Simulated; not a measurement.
# SmNi2Si2, PBE with spin-orbit coupling: a self-consistent calculation at fixed positions

Program: an electronic-structure code (development build), plane waves with its own PAW datasets. The cell is strained, with displaced atoms. It was generated, and needn't be a real material.

## Input

Lengths are in Å, energies in eV and positions fractional. Keys for the starting density, mixing and convergence are left out.

```yaml
crystal:
  lattice:
    - [-0.000788, 3.927336, 0.001736]
    - [3.925949, -0.000788, 0.001685]
    - [1.960562, 1.961194, -4.707605]
  atoms:
    - { symbol: Sm, position: [0.018155, 0.96021, 0.966284], spin: 5, spin_axis: [-0.0002, 1.0, 0.00044] }
    - { symbol: Ni, position: [0.804784, 0.231371, 0.493568], spin: 2, spin_axis: [-0.0002, 1.0, 0.00044] }
    - { symbol: Ni, position: [0.228162, 0.758107, 0.512869], spin: 2, spin_axis: [-0.0002, 1.0, 0.00044] }
    - { symbol: Si, position: [0.320489, 0.326575, 0.287126] }
    - { symbol: Si, position: [0.646036, 0.623458, 0.697089] }
kpoints:
  mp_grid: { grid: [5, 5, 4], shift: [0.5, 0.5, 0.5] }
magnetization:
  noncollinear: true
  spin_orbit: true
scf:
  occupations: { method: fermi_dirac }
hamiltonian:
  pseudopotentials: { kind: paw_fr }
  xc: pbe
basis:
  ecutwfc: 420
```

## Result

- Free energy: -21206.6135 eV per cell, -4241.3227 eV per atom (its zero depends on the PAW datasets)
- Energy extrapolated to zero smearing: -21206.4714 eV per cell
- Valence electrons: 60
- k-points at the start of the run: 100
- Spin: spinor wavefunctions
- Total spin moment of the cell: about (5.1, -0.8, 2.0) μB

Electrons near each atom are the smooth valence density's integral over a sphere (radii in Å: Sm 1.40, Ni 1.38, Si 1.40). The spheres may overlap, only waves up to 11 Å⁻¹ are summed, and the values aren't ionic charges. The spin moments are the program's own, under a smooth weight round each atom that overlaps its neighbours', so an atom can show some of a neighbour's spin and they needn't add up to the total.

| Atom | Electrons | Spin moment (x, y, z), μB |
|---|---|---|
| Sm 1 | 13.87 | 4.66, -0.71, 1.86 |
| Ni 2 | 18.57 | 0.02, 0.00, 0.01 |
| Ni 3 | 18.50 | 0.02, 0.00, 0.01 |
| Si 4 | 4.44 | 0.01, 0.00, 0.00 |
| Si 5 | 4.15 | 0.00, 0.00, 0.00 |

Long-wave Fourier components of the smooth valence density, as its integral over the cell times exp(-iG·r), in electrons:

| h k l | d, Å | Re | Im |
|---|---|---|---|
| 0 0 1 | 4.709 | -21.4 | 3.14 |
| 1 0 0 | 3.626 | 15.5 | -2.10 |
| 0 1 0 | 3.625 | 10.4 | 2.32 |
| 1 0 1 | 3.624 | 2.66 | 1.29 |
| 0 1 1 | 3.623 | 2.88 | 4.12 |
| 1 -1 0 | 2.777 | -15.4 | 0.47 |
| 1 1 1 | 2.776 | -16.9 | 5.71 |
| 1 0 -1 | 2.453 | 0.31 | -1.52 |
| 0 1 -1 | 2.453 | 7.31 | 0.37 |
| 1 0 2 | 2.451 | 10.4 | 1.89 |
| 0 1 2 | 2.451 | 11.3 | 4.51 |
| 1 1 0 | 2.393 | 29.9 | -0.94 |
| 1 -1 -1 | 2.392 | 27.3 | -6.20 |
| 1 -1 1 | 2.392 | 29.2 | -4.62 |

This state isn't known to be the ground state. An open f shell has many self-consistent states, and a run often ends in a higher one.
